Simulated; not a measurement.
# Gd2CuO4, r2SCAN: a self-consistent calculation at fixed positions

Program: an electronic-structure code (development build), plane waves with its own PAW datasets. The cell matches entry 2002885 of the Crystallography Open Database, at 1.014 times its volume per atom.

## Input

Lengths are in Å, energies in eV and positions fractional. Keys for the starting density, mixing and convergence are left out.

```yaml
crystal:
  lattice:
    - [0.0, 3.908743, 0.0]
    - [3.908743, 0.0, 0.0]
    - [1.954372, 1.954372, -5.928428]
  atoms:
    - { symbol: Gd, position: [0.35, 0.35, 0.3] }
    - { symbol: Gd, position: [0.65, 0.65, 0.7] }
    - { symbol: Cu, position: [0.0, 0.0, 0.0] }
    - { symbol: O, position: [0.75, 0.25, 0.5] }
    - { symbol: O, position: [0.25, 0.75, 0.5] }
    - { symbol: O, position: [0.5, 0.0, 0.0] }
    - { symbol: O, position: [0.0, 0.5, 0.0] }
kpoints:
  mp_grid: { grid: [5, 5, 3], shift: [0.5, 0.5, 0.0] }
magnetization:
  spin_polarized: false
scf:
  occupations: { method: fermi_dirac }
  lower_state_search: standard
hamiltonian:
  pseudopotentials: { kind: paw }
  xc: r2scan
basis:
  ecutwfc: 500
```

## Result

- Free energy: -27590.3616 eV per cell, -3941.4802 eV per atom (its zero depends on the PAW datasets)
- Energy extrapolated to zero smearing: -27590.1936 eV per cell
- Valence electrons: 79
- k-points at the start of the run: 38 (the crystal's symmetry wasn't imposed)
- Spin: not polarised

Electrons near each atom are the smooth valence density's integral over a sphere (radii in Å: Gd 1.40, Cu 1.40, O 0.95). The spheres may overlap, only waves up to 11 Å⁻¹ are summed, and the values aren't ionic charges.

| Atom | Electrons |
|---|---|
| Gd 1 | 15.82 |
| Gd 2 | 15.82 |
| Cu 3 | 19.07 |
| O 4 | 5.74 |
| O 5 | 5.74 |
| O 6 | 5.68 |
| O 7 | 5.68 |

Long-wave Fourier components of the smooth valence density, as its integral over the cell times exp(-iG·r), in electrons:

| h k l | d, Å | Re | Im |
|---|---|---|---|
| 0 0 1 | 5.928 | 8.02 | 0.00 |
| 0 1 1 | 3.712 | 1.27 | 0.00 |
| 1 0 1 | 3.712 | 1.28 | 0.00 |
| 0 1 0 | 3.712 | 1.28 | 0.00 |
| 1 0 0 | 3.712 | 1.27 | 0.00 |
| 0 0 2 | 2.964 | 15.7 | 0.00 |
| 0 1 2 | 2.779 | 32.6 | 0.00 |
| 1 0 2 | 2.779 | 32.6 | 0.00 |
| 0 1 -1 | 2.779 | 32.6 | 0.00 |
| 1 0 -1 | 2.779 | 32.6 | 0.00 |
| 1 -1 0 | 2.764 | 16.1 | 0.00 |
| 1 1 1 | 2.764 | 16.1 | 0.00 |
| 1 1 2 | 2.505 | 7.93 | 0.00 |
| 1 -1 1 | 2.505 | 7.93 | 0.00 |

This state isn't known to be the ground state.
